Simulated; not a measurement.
# Ge6ZrCo6, PBE: a self-consistent calculation at fixed positions

Program: an electronic-structure code (development build), plane waves with its own PAW datasets. The cell is strained, with displaced atoms. It was generated, and needn't be a real material.

## Input

Lengths are in Å, energies in eV and positions fractional. Keys for the starting density, mixing and convergence are left out.

```yaml
crystal:
  lattice:
    - [2.507542, 4.428656, 0.019941]
    - [-2.485989, 4.416212, 0.024197]
    - [-0.006567, 0.039315, 7.821945]
  atoms:
    - { symbol: Ge, position: [0.288896, 0.310718, 0.952223] }
    - { symbol: Ge, position: [0.613505, 0.674536, 0.009842] }
    - { symbol: Ge, position: [0.038619, 0.891068, 0.403739] }
    - { symbol: Ge, position: [0.988024, 0.036523, 0.63687] }
    - { symbol: Zr, position: [0.974232, 0.994085, 0.002943] }
    - { symbol: Co, position: [0.429083, 0.520507, 0.235913] }
    - { symbol: Co, position: [0.467614, 0.024309, 0.219098] }
    - { symbol: Co, position: [0.994194, 0.501781, 0.262464] }
    - { symbol: Co, position: [0.997397, 0.459805, 0.750458] }
    - { symbol: Co, position: [0.448318, 0.053049, 0.740274] }
    - { symbol: Co, position: [0.523014, 0.411319, 0.75773] }
    - { symbol: Ge, position: [0.31848, 0.298642, 0.449796] }
    - { symbol: Ge, position: [0.657044, 0.638728, 0.492166] }
kpoints:
  mp_grid: { grid: [4, 4, 3], shift: [0.5, 0.0, 0.0] }
magnetization:
  spin_polarized: false
scf:
  occupations: { method: fermi_dirac }
  lower_state_search: "off"
hamiltonian:
  pseudopotentials: { kind: paw }
  xc: pbe
basis:
  ecutwfc: 420
```

## Result

- Free energy: -60706.1809 eV per cell, -4669.7062 eV per atom (its zero depends on the PAW datasets)
- Energy extrapolated to zero smearing: -60706.0016 eV per cell
- Valence electrons: 198
- k-points at the start of the run: 24
- Spin: not polarised

Electrons near each atom are the smooth valence density's integral over a sphere (radii in Å: Ge 1.40, Zr 1.40, Co 1.39). The spheres may overlap, only waves up to 11 Å⁻¹ are summed, and the values aren't ionic charges.

| Atom | Electrons |
|---|---|
| Ge 1 | 14.25 |
| Ge 2 | 13.40 |
| Ge 3 | 13.68 |
| Ge 4 | 13.75 |
| Zr 5 | 9.95 |
| Co 6 | 17.24 |
| Co 7 | 17.24 |
| Co 8 | 17.44 |
| Co 9 | 17.46 |
| Co 10 | 17.73 |
| Co 11 | 17.46 |
| Ge 12 | 13.78 |
| Ge 13 | 13.15 |

Long-wave Fourier components of the smooth valence density, as its integral over the cell times exp(-iG·r), in electrons:

| h k l | d, Å | Re | Im |
|---|---|---|---|
| 0 0 1 | 7.822 | -5.46 | 0.99 |
| 1 1 0 | 4.422 | -24.7 | 2.65 |
| 1 0 0 | 4.357 | -18.4 | -16.1 |
| 0 1 0 | 4.339 | -19.4 | -14.1 |
| 0 0 2 | 3.911 | -33.6 | 5.72 |
| 1 1 1 | 3.866 | -2.56 | 0.68 |
| 1 1 -1 | 3.833 | -11.5 | -4.12 |
| 1 0 1 | 3.812 | -20.8 | 1.96 |
| 0 1 1 | 3.805 | 18.0 | 3.03 |
| 1 0 -1 | 3.801 | -6.33 | -3.13 |
| 0 1 -1 | 3.784 | -25.9 | -8.12 |
| 1 1 2 | 2.944 | 3.14 | -17.4 |
| 1 0 2 | 2.916 | 22.1 | 13.3 |
| 1 1 -2 | 2.915 | 27.8 | -3.67 |

This state isn't known to be the ground state.
